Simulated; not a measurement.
# Bi4S2, a composed functional: a self-consistent calculation at fixed positions

Program: an electronic-structure code (development build), plane waves with its own PAW datasets. The cell is a crystal's, with a point defect. It was generated, and needn't be a real material.

## Input

Lengths are in Å, energies in eV and positions fractional. Keys for the starting density, mixing and convergence are left out.

```yaml
crystal:
  lattice:
    - [2.060309, 3.566373, 0.000723]
    - [-2.05991, 3.566143, 6.2e-05]
    - [0.001948, -2.376077, 12.965068]
  atoms:
    - { symbol: Bi, position: [0.134245, 0.145999, 0.427084] }
    - { symbol: Bi, position: [0.849488, 0.884073, 0.569943] }
    - { symbol: Bi, position: [0.281685, 0.278805, 0.870592] }
    - { symbol: Bi, position: [0.727589, 0.695746, 0.141096] }
    - { symbol: S, position: [0.010369, 0.99566, 0.994555] }
    - { symbol: S, position: [0.549015, 0.621337, 0.721207] }
kpoints:
  mp_grid: { grid: [5, 5, 2], shift: [0.0, 0.0, 0.0] }
magnetization:
  spin_polarized: false
scf:
  occupations: { method: methfessel_paxton, width: 0.0257 }
  lower_state_search: "off"
hamiltonian:
  pseudopotentials: { kind: paw }
  xc: { exchange: r2scan, correlation: pbesol }
basis:
  ecutwfc: 500
```

## Result

- Free energy: -51519.6117 eV per cell, -8586.6020 eV per atom (its zero depends on the PAW datasets)
- Energy extrapolated to zero smearing: -51519.6116 eV per cell
- Valence electrons: 72
- k-points at the start of the run: 26
- Spin: not polarised

Electrons near each atom are the smooth valence density's integral over a sphere (radii in Å: Bi 1.40, S 1.32). The spheres may overlap, only waves up to 11 Å⁻¹ are summed, and the values aren't ionic charges.

| Atom | Electrons |
|---|---|
| Bi 1 | 12.84 |
| Bi 2 | 12.78 |
| Bi 3 | 12.55 |
| Bi 4 | 12.56 |
| S 5 | 5.25 |
| S 6 | 5.17 |

Long-wave Fourier components of the smooth valence density, as its integral over the cell times exp(-iG·r), in electrons:

| h k l | d, Å | Re | Im |
|---|---|---|---|
| 0 0 1 | 12.965 | -2.32 | 4.90 |
| 0 0 2 | 6.483 | 12.9 | -0.93 |
| 0 0 3 | 4.322 | -16.1 | -1.45 |
| 1 0 0 | 3.553 | 8.63 | 1.43 |
| 0 1 0 | 3.553 | 8.71 | 0.81 |
| 1 1 -1 | 3.551 | 5.36 | -2.23 |
| 0 1 -1 | 3.509 | -15.5 | 0.63 |
| 1 0 -1 | 3.509 | -14.7 | 2.32 |
| 1 1 0 | 3.508 | -14.2 | -3.75 |
| 1 0 1 | 3.350 | -2.29 | -4.84 |
| 0 1 1 | 3.349 | -5.33 | -0.56 |
| 1 1 -2 | 3.348 | -3.42 | 4.82 |
| 0 1 -2 | 3.243 | -13.7 | -4.92 |
| 1 0 -2 | 3.243 | -14.5 | -3.08 |

This state isn't known to be the ground state.
